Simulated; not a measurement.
# Cm2Cl6, PBE: a self-consistent calculation at fixed positions

Program: an electronic-structure code (development build), plane waves with its own PAW datasets. The cell is strained, with displaced atoms. It was generated, and needn't be a real material.

## Input

Lengths are in Å, energies in eV and positions fractional. Keys for the starting density, mixing and convergence are left out.

```yaml
crystal:
  lattice:
    - [3.668916, 6.325729, -0.072654]
    - [-3.866164, 6.43961, -0.090312]
    - [0.010021, -0.053396, 4.336994]
  atoms:
    - { symbol: Cm, position: [0.333128, 0.338841, 0.219183], spin: 7.0 }
    - { symbol: Cm, position: [0.692375, 0.647998, 0.728967], spin: 7.0 }
    - { symbol: Cl, position: [0.375548, 0.922585, 0.204793] }
    - { symbol: Cl, position: [0.062904, 0.31286, 0.704653] }
    - { symbol: Cl, position: [0.662755, 0.373401, 0.233136] }
    - { symbol: Cl, position: [0.630031, 0.069047, 0.725799] }
    - { symbol: Cl, position: [0.8863, 0.707289, 0.302046] }
    - { symbol: Cl, position: [0.301243, 0.594705, 0.771723] }
kpoints:
  mp_grid: { grid: [3, 3, 4], shift: [0.5, 0.5, 0.5] }
magnetization:
  spin_polarized: true
scf:
  occupations: { method: gaussian, width: 0.1014 }
hamiltonian:
  pseudopotentials: { kind: paw }
  xc: pbe
basis:
  ecutwfc: 420
```

## Result

- Free energy: -38881.8484 eV per cell, -4860.2310 eV per atom (its zero depends on the PAW datasets)
- Energy extrapolated to zero smearing: -38881.8484 eV per cell
- Valence electrons: 78
- k-points at the start of the run: 18
- Spin: collinear
- Total spin moment of the cell: about 14.0 μB

Electrons near each atom are the smooth valence density's integral over a sphere (radii in Å: Cm 1.40, Cl 1.28). The spheres may overlap, only waves up to 11 Å⁻¹ are summed, and the values aren't ionic charges. The spin moments are the program's own, from other spheres that don't overlap.

| Atom | Electrons | Spin moment, μB |
|---|---|---|
| Cm 1 | 15.23 | 6.52 |
| Cm 2 | 15.23 | 6.51 |
| Cl 3 | 6.20 | 0.01 |
| Cl 4 | 6.26 | 0.01 |
| Cl 5 | 6.29 | 0.02 |
| Cl 6 | 6.21 | 0.01 |
| Cl 7 | 6.30 | 0.01 |
| Cl 8 | 6.26 | 0.01 |

Long-wave Fourier components of the smooth valence density, as its integral over the cell times exp(-iG·r), in electrons:

| h k l | d, Å | Re | Im |
|---|---|---|---|
| 0 1 0 | 6.575 | -19.3 | -1.12 |
| 1 0 0 | 6.401 | -16.2 | 2.21 |
| 1 1 0 | 6.379 | -17.4 | 1.97 |
| 0 0 1 | 4.336 | -0.40 | 0.32 |
| 1 -1 0 | 3.766 | 13.7 | -1.98 |
| 1 2 0 | 3.752 | 13.0 | -2.79 |
| 2 1 0 | 3.656 | 9.83 | -4.94 |
| 0 1 -1 | 3.647 | 12.4 | -0.70 |
| 1 1 -1 | 3.628 | -9.86 | 2.96 |
| 1 0 -1 | 3.605 | 10.2 | -8.51 |
| 0 1 1 | 3.593 | -11.7 | -4.04 |
| 1 0 1 | 3.575 | -17.4 | -1.98 |
| 1 1 1 | 3.545 | 14.9 | 0.43 |
| 0 2 0 | 3.287 | -7.26 | 0.76 |

This state isn't known to be the ground state. An open f shell has many self-consistent states, and a run often ends in a higher one.
